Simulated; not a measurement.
# F2Ti2I2, a composed functional: a self-consistent calculation at fixed positions

Program: an electronic-structure code (development build), plane waves with its own PAW datasets. The cell is a known structure type with other elements put in, at an estimated volume. It was generated, and needn't be a real material.

## Input

Lengths are in Å, energies in eV and positions fractional. Keys for the starting density, mixing and convergence are left out.

```yaml
crystal:
  lattice:
    - [4.00362, 0.0, 0.0]
    - [0.0, 3.570851, 0.0]
    - [0.0, 0.0, 9.09729]
  atoms:
    - { symbol: F, position: [0.0, 0.0, 0.97] }
    - { symbol: F, position: [0.5, 0.5, 0.03] }
    - { symbol: Ti, position: [0.0, 0.5, 0.08] }
    - { symbol: Ti, position: [0.5, 0.0, 0.92] }
    - { symbol: I, position: [0.0, 0.0, 0.315] }
    - { symbol: I, position: [0.5, 0.5, 0.685] }
kpoints:
  mp_grid: { grid: [5, 5, 2], shift: [0.0, 0.0, 0.0] }
magnetization:
  spin_polarized: false
scf:
  occupations: { method: fermi_dirac }
  lower_state_search: "off"
hamiltonian:
  pseudopotentials: { kind: paw }
  xc: { exchange: r2scan, correlation: pbe }
basis:
  ecutwfc: 500
```

## Result

- Free energy: -21686.2566 eV per cell, -3614.3761 eV per atom (its zero depends on the PAW datasets)
- Energy extrapolated to zero smearing: -21686.1821 eV per cell
- Valence electrons: 72
- k-points at the start of the run: 18
- Spin: not polarised

Electrons near each atom are the smooth valence density's integral over a sphere (radii in Å: F 0.96, Ti 1.40, I 1.40). The spheres may overlap, only waves up to 11 Å⁻¹ are summed, and the values aren't ionic charges.

| Atom | Electrons |
|---|---|
| F 1 | 6.88 |
| F 2 | 6.88 |
| Ti 3 | 11.21 |
| Ti 4 | 11.21 |
| I 5 | 15.17 |
| I 6 | 15.17 |

Long-wave Fourier components of the smooth valence density, as its integral over the cell times exp(-iG·r), in electrons:

| h k l | d, Å | Re | Im |
|---|---|---|---|
| 0 0 1 | 9.097 | 20.2 | 0.00 |
| 0 0 2 | 4.549 | 3.22 | 0.00 |
| 1 0 1 | 3.664 | 0.00 | -27.5 |
| 1 0 -1 | 3.664 | 0.00 | 27.5 |
| 0 1 1 | 3.324 | 0.00 | -10.6 |
| 0 1 -1 | 3.324 | 0.00 | 10.6 |
| 0 0 3 | 3.032 | 29.3 | 0.00 |
| 1 0 2 | 3.005 | 0.00 | 6.20 |
| 1 0 -2 | 3.005 | 0.00 | -6.20 |
| 0 1 2 | 2.809 | 0.00 | 29.4 |
| 0 1 -2 | 2.809 | 0.00 | -29.4 |
| 1 1 0 | 2.665 | 14.9 | 0.00 |
| 1 -1 0 | 2.665 | 14.9 | 0.00 |
| 1 1 1 | 2.557 | -8.39 | 0.00 |

This state isn't known to be the ground state.
